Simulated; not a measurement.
# Hg3Ag6I12, PBE: a self-consistent calculation at fixed positions

Program: an electronic-structure code (development build), plane waves with its own PAW datasets. The cell is a slab in vacuum. It was generated, and needn't be a real material.

## Input

Lengths are in Å, energies in eV and positions fractional. Keys for the starting density, mixing and convergence are left out.

```yaml
crystal:
  lattice:
    - [6.602702, 0.0, 0.0]
    - [0.120703, 6.455917, 0.0]
    - [0.0, 0.0, 27.791435]
  atoms:
    - { symbol: Hg, position: [0.314407, 0.282987, 0.14339] }
    - { symbol: Hg, position: [0.80743, 0.788326, 0.380359] }
    - { symbol: Hg, position: [0.342573, 0.275313, 0.611208] }
    - { symbol: Ag, position: [0.811182, 0.808327, 0.146591] }
    - { symbol: Ag, position: [0.316863, 0.283878, 0.379162] }
    - { symbol: Ag, position: [0.838723, 0.769053, 0.613847] }
    - { symbol: I, position: [0.553677, 0.562255, 0.084658] }
    - { symbol: I, position: [0.070498, 0.053643, 0.316502] }
    - { symbol: I, position: [0.562037, 0.517527, 0.552365] }
    - { symbol: I, position: [0.062155, 0.529302, 0.203586] }
    - { symbol: I, position: [0.573743, 0.01631, 0.44084] }
    - { symbol: I, position: [0.082855, 0.499736, 0.675649] }
    - { symbol: I, position: [0.059399, 0.046734, 0.085131] }
    - { symbol: I, position: [0.580527, 0.530371, 0.317521] }
    - { symbol: I, position: [0.087968, 0.021319, 0.551986] }
    - { symbol: I, position: [0.591625, 0.067292, 0.203995] }
    - { symbol: I, position: [0.102877, 0.535225, 0.44065] }
    - { symbol: I, position: [0.585335, 0.015999, 0.675451] }
    - { symbol: Ag, position: [0.812822, 0.312532, 0.027349] }
    - { symbol: Ag, position: [0.342426, 0.784079, 0.257493] }
    - { symbol: Ag, position: [0.838455, 0.260171, 0.495502] }
kpoints:
  mp_grid: { grid: [3, 3, 1], shift: [0.5, 0.5, 0.0] }
magnetization:
  spin_polarized: false
scf:
  occupations: { method: fermi_dirac }
  lower_state_search: "off"
hamiltonian:
  pseudopotentials: { kind: paw }
  xc: pbe
basis:
  ecutwfc: 420
```

## Result

- Free energy: -177142.8747 eV per cell, -8435.3750 eV per atom (its zero depends on the PAW datasets)
- Energy extrapolated to zero smearing: -177142.7994 eV per cell
- Valence electrons: 378
- k-points at the start of the run: 5
- Spin: not polarised

Electrons near each atom are the smooth valence density's integral over a sphere (radii in Å: Hg 1.40, Ag 1.40, I 1.40). The spheres may overlap, only waves up to 11 Å⁻¹ are summed, and the values aren't ionic charges.

| Atom | Electrons |
|---|---|
| Hg 1 | 18.53 |
| Hg 2 | 18.49 |
| Hg 3 | 18.52 |
| Ag 4 | 17.98 |
| Ag 5 | 17.96 |
| Ag 6 | 17.90 |
| I 7 | 15.06 |
| I 8 | 15.06 |
| I 9 | 15.09 |
| I 10 | 15.07 |
| I 11 | 15.09 |
| I 12 | 15.04 |
| I 13 | 15.08 |
| I 14 | 15.08 |
| I 15 | 15.09 |
| I 16 | 15.09 |
| I 17 | 15.06 |
| I 18 | 15.04 |
| Ag 19 | 17.84 |
| Ag 20 | 17.93 |
| Ag 21 | 17.97 |

Long-wave Fourier components of the smooth valence density, as its integral over the cell times exp(-iG·r), in electrons:

| h k l | d, Å | Re | Im |
|---|---|---|---|
| 0 0 1 | 27.791 | -88.9 | -106 |
| 0 0 2 | 13.896 | 13.3 | -86.7 |
| 0 0 3 | 9.264 | 14.2 | -13.3 |
| 0 0 4 | 6.948 | -58.4 | -0.14 |
| 1 0 0 | 6.601 | 3.42 | 14.8 |
| 0 1 0 | 6.456 | -2.65 | -21.8 |
| 1 0 1 | 6.423 | -7.40 | 11.9 |
| 1 0 -1 | 6.423 | 9.23 | -2.45 |
| 0 1 1 | 6.288 | 6.81 | -4.02 |
| 0 1 -1 | 6.288 | -14.3 | 4.65 |
| 1 0 2 | 5.963 | 25.2 | 33.2 |
| 1 0 -2 | 5.963 | 15.2 | 38.9 |
| 0 1 2 | 5.855 | -19.7 | -40.3 |
| 0 1 -2 | 5.855 | -0.40 | -43.0 |

This state isn't known to be the ground state.
